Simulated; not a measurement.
# Tb2B6Mo2, PBEsol: a self-consistent calculation at fixed positions

Program: an electronic-structure code (development build), plane waves with its own PAW datasets. The cell is a known structure type with other elements put in, at an estimated volume. It was generated, and needn't be a real material.

## Input

Lengths are in Å, energies in eV and positions fractional. Keys for the starting density, mixing and convergence are left out.

```yaml
crystal:
  lattice:
    - [6.90797386, 0.0, 0.0]
    - [0.0, 3.20605241, 0.0]
    - [-1.10387219, 0.0, 5.37762842]
  atoms:
    - { symbol: Tb, position: [0.2909, 0.25, 0.8236] }
    - { symbol: Tb, position: [0.7091, 0.75, 0.1764] }
    - { symbol: B, position: [0.992, 0.25, 0.41] }
    - { symbol: B, position: [0.008, 0.75, 0.59] }
    - { symbol: Mo, position: [0.7783, 0.25, 0.6903] }
    - { symbol: Mo, position: [0.2217, 0.75, 0.3097] }
    - { symbol: B, position: [0.996, 0.25, 0.085] }
    - { symbol: B, position: [0.004, 0.75, 0.915] }
    - { symbol: B, position: [0.475, 0.25, 0.416] }
    - { symbol: B, position: [0.525, 0.75, 0.584] }
kpoints:
  mp_grid: { grid: [3, 6, 4], shift: [0.0, 0.5, 0.5] }
magnetization:
  spin_polarized: false
scf:
  occupations: { method: cold, width: 0.1198 }
  lower_state_search: "off"
hamiltonian:
  pseudopotentials: { kind: paw }
  xc: pbesol
basis:
  ecutwfc: 420
```

## Result

- Free energy: -30380.6904 eV per cell, -3038.0690 eV per atom (its zero depends on the PAW datasets)
- Energy extrapolated to zero smearing: -30380.6583 eV per cell
- Valence electrons: 84
- k-points at the start of the run: 18
- Spin: not polarised

Electrons near each atom are the smooth valence density's integral over a sphere (radii in Å: Tb 1.40, B 1.15, Mo 1.40). The spheres may overlap, only waves up to 11 Å⁻¹ are summed, and the values aren't ionic charges.

| Atom | Electrons |
|---|---|
| Tb 1 | 17.08 |
| Tb 2 | 17.08 |
| B 3 | 3.17 |
| B 4 | 3.17 |
| Mo 5 | 12.86 |
| Mo 6 | 12.86 |
| B 7 | 3.18 |
| B 8 | 3.18 |
| B 9 | 2.99 |
| B 10 | 2.99 |

Long-wave Fourier components of the smooth valence density, as its integral over the cell times exp(-iG·r), in electrons:

| h k l | d, Å | Re | Im |
|---|---|---|---|
| 1 0 0 | 6.767 | 0.97 | 0.00 |
| 0 0 1 | 5.378 | 1.77 | 0.00 |
| 1 0 -1 | 4.695 | -7.30 | 0.00 |
| 1 0 1 | 3.850 | 5.17 | 0.00 |
| 2 0 0 | 3.383 | -28.8 | 0.00 |
| 2 0 -1 | 3.165 | 8.87 | 0.00 |
| 1 1 0 | 2.897 | -7.48 | 0.00 |
| 1 -1 0 | 2.897 | 7.48 | 0.00 |
| 0 1 1 | 2.754 | 28.6 | 0.00 |
| 0 1 -1 | 2.754 | -28.6 | 0.00 |
| 1 0 -2 | 2.691 | -23.1 | 0.00 |
| 0 0 2 | 2.689 | -19.5 | 0.00 |
| 1 1 -1 | 2.648 | -9.75 | 0.00 |
| 1 -1 -1 | 2.648 | 9.75 | 0.00 |

This state isn't known to be the ground state.
